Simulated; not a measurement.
# Si2Pt2Th, r2SCAN: a self-consistent calculation at fixed positions

Program: an electronic-structure code (development build), plane waves with its own PAW datasets. The cell is strained, with displaced atoms. It was generated, and needn't be a real material.

## Input

Lengths are in Å, energies in eV and positions fractional. Keys for the starting density, mixing and convergence are left out.

```yaml
crystal:
  lattice:
    - [-0.038717, 4.227979, -0.005539]
    - [4.404747, -0.038717, -0.000584]
    - [2.183686, 2.100999, -4.739585]
  atoms:
    - { symbol: Si, position: [0.364679, 0.388577, 0.249933] }
    - { symbol: Si, position: [0.641555, 0.6392, 0.737806] }
    - { symbol: Pt, position: [0.740272, 0.255795, 0.511583] }
    - { symbol: Pt, position: [0.242337, 0.743407, 0.499678] }
    - { symbol: Th, position: [0.988226, 0.985999, 0.002915] }
kpoints:
  mp_grid: { grid: [5, 5, 4], shift: [0.0, 0.0, 0.0] }
magnetization:
  spin_polarized: false
scf:
  occupations: { method: fermi_dirac }
  lower_state_search: "off"
hamiltonian:
  pseudopotentials: { kind: paw }
  xc: r2scan
basis:
  ecutwfc: 500
```

## Result

- Free energy: -39601.4050 eV per cell, -7920.2810 eV per atom (its zero depends on the PAW datasets)
- Energy extrapolated to zero smearing: -39601.3724 eV per cell
- Valence electrons: 56
- k-points at the start of the run: 51
- Spin: not polarised

Electrons near each atom are the smooth valence density's integral over a sphere (radii in Å: Si 1.40, Pt 1.40, Th 1.40). The spheres may overlap, only waves up to 11 Å⁻¹ are summed, and the values aren't ionic charges.

| Atom | Electrons |
|---|---|
| Si 1 | 3.81 |
| Si 2 | 3.94 |
| Pt 3 | 17.35 |
| Pt 4 | 17.37 |
| Th 5 | 8.50 |

Long-wave Fourier components of the smooth valence density, as its integral over the cell times exp(-iG·r), in electrons:

| h k l | d, Å | Re | Im |
|---|---|---|---|
| 0 0 1 | 4.737 | -21.9 | 0.90 |
| 0 1 1 | 3.994 | 5.39 | 0.51 |
| 0 1 0 | 3.993 | 2.19 | 0.80 |
| 1 0 1 | 3.864 | 2.16 | 0.26 |
| 1 0 0 | 3.857 | 3.16 | 0.47 |
| 1 -1 0 | 3.078 | -16.1 | -1.07 |
| 1 1 1 | 3.023 | -16.0 | -0.10 |
| 1 -1 1 | 2.583 | 21.3 | 0.24 |
| 1 -1 -1 | 2.579 | 20.9 | 1.63 |
| 0 1 2 | 2.567 | 1.35 | 0.27 |
| 0 1 -1 | 2.566 | 3.41 | 0.16 |
| 1 1 2 | 2.551 | 20.7 | 0.07 |
| 1 1 0 | 2.546 | 20.6 | 1.47 |
| 1 0 2 | 2.533 | 4.46 | 0.12 |

This state isn't known to be the ground state.
